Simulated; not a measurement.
# Si2Fe2Tm, a composed functional: a self-consistent calculation at fixed positions

Program: an electronic-structure code (development build), plane waves with its own PAW datasets. The cell is a known structure type with other elements put in, at an estimated volume. It was generated, and needn't be a real material.

## Input

Lengths are in Å, energies in eV and positions fractional. Keys for the starting density, mixing and convergence are left out.

```yaml
crystal:
  lattice:
    - [0.0, 3.775381, 0.0]
    - [3.775381, 0.0, 0.0]
    - [1.88769, 1.88769, -5.044367]
  atoms:
    - { symbol: Si, position: [0.375, 0.375, 0.25] }
    - { symbol: Si, position: [0.625, 0.625, 0.75] }
    - { symbol: Fe, position: [0.75, 0.25, 0.5] }
    - { symbol: Fe, position: [0.25, 0.75, 0.5] }
    - { symbol: Tm, position: [0.0, 0.0, 0.0] }
kpoints:
  mp_grid: { grid: [5, 5, 4], shift: [0.0, 0.0, 0.5] }
magnetization:
  spin_polarized: false
scf:
  occupations: { method: fermi_dirac, width: 0.0123 }
  lower_state_search: standard
hamiltonian:
  pseudopotentials: { kind: paw }
  xc: { exchange: r2scan, correlation: pbesol }
basis:
  ecutwfc: 500
```

## Result

- Free energy: -23197.1481 eV per cell, -4639.4296 eV per atom (its zero depends on the PAW datasets)
- Energy extrapolated to zero smearing: -23197.1421 eV per cell
- Valence electrons: 63
- k-points at the start of the run: 30
- Spin: not polarised

Electrons near each atom are the smooth valence density's integral over a sphere (radii in Å: Si 1.40, Fe 1.40, Tm 1.40). The spheres may overlap, only waves up to 11 Å⁻¹ are summed, and the values aren't ionic charges.

| Atom | Electrons |
|---|---|
| Si 1 | 4.04 |
| Si 2 | 4.04 |
| Fe 3 | 16.31 |
| Fe 4 | 16.31 |
| Tm 5 | 20.95 |

Long-wave Fourier components of the smooth valence density, as its integral over the cell times exp(-iG·r), in electrons:

| h k l | d, Å | Re | Im |
|---|---|---|---|
| 0 0 1 | 5.044 | -8.68 | 0.00 |
| 0 1 0 | 3.536 | 14.9 | 0.00 |
| 1 0 0 | 3.536 | 14.9 | 0.00 |
| 0 1 1 | 3.536 | 14.9 | 0.00 |
| 1 0 1 | 3.536 | 14.9 | 0.00 |
| 1 1 1 | 2.670 | -5.19 | 0.00 |
| 1 -1 0 | 2.670 | -5.19 | 0.00 |
| 0 0 2 | 2.522 | 33.2 | 0.00 |
| 0 1 -1 | 2.511 | 14.9 | 0.00 |
| 1 0 -1 | 2.511 | 14.9 | 0.00 |
| 0 1 2 | 2.511 | 14.9 | 0.00 |
| 1 0 2 | 2.511 | 14.9 | 0.00 |
| 1 1 0 | 2.360 | 32.8 | 0.00 |
| 1 1 2 | 2.360 | 32.8 | 0.00 |

This state isn't known to be the ground state.
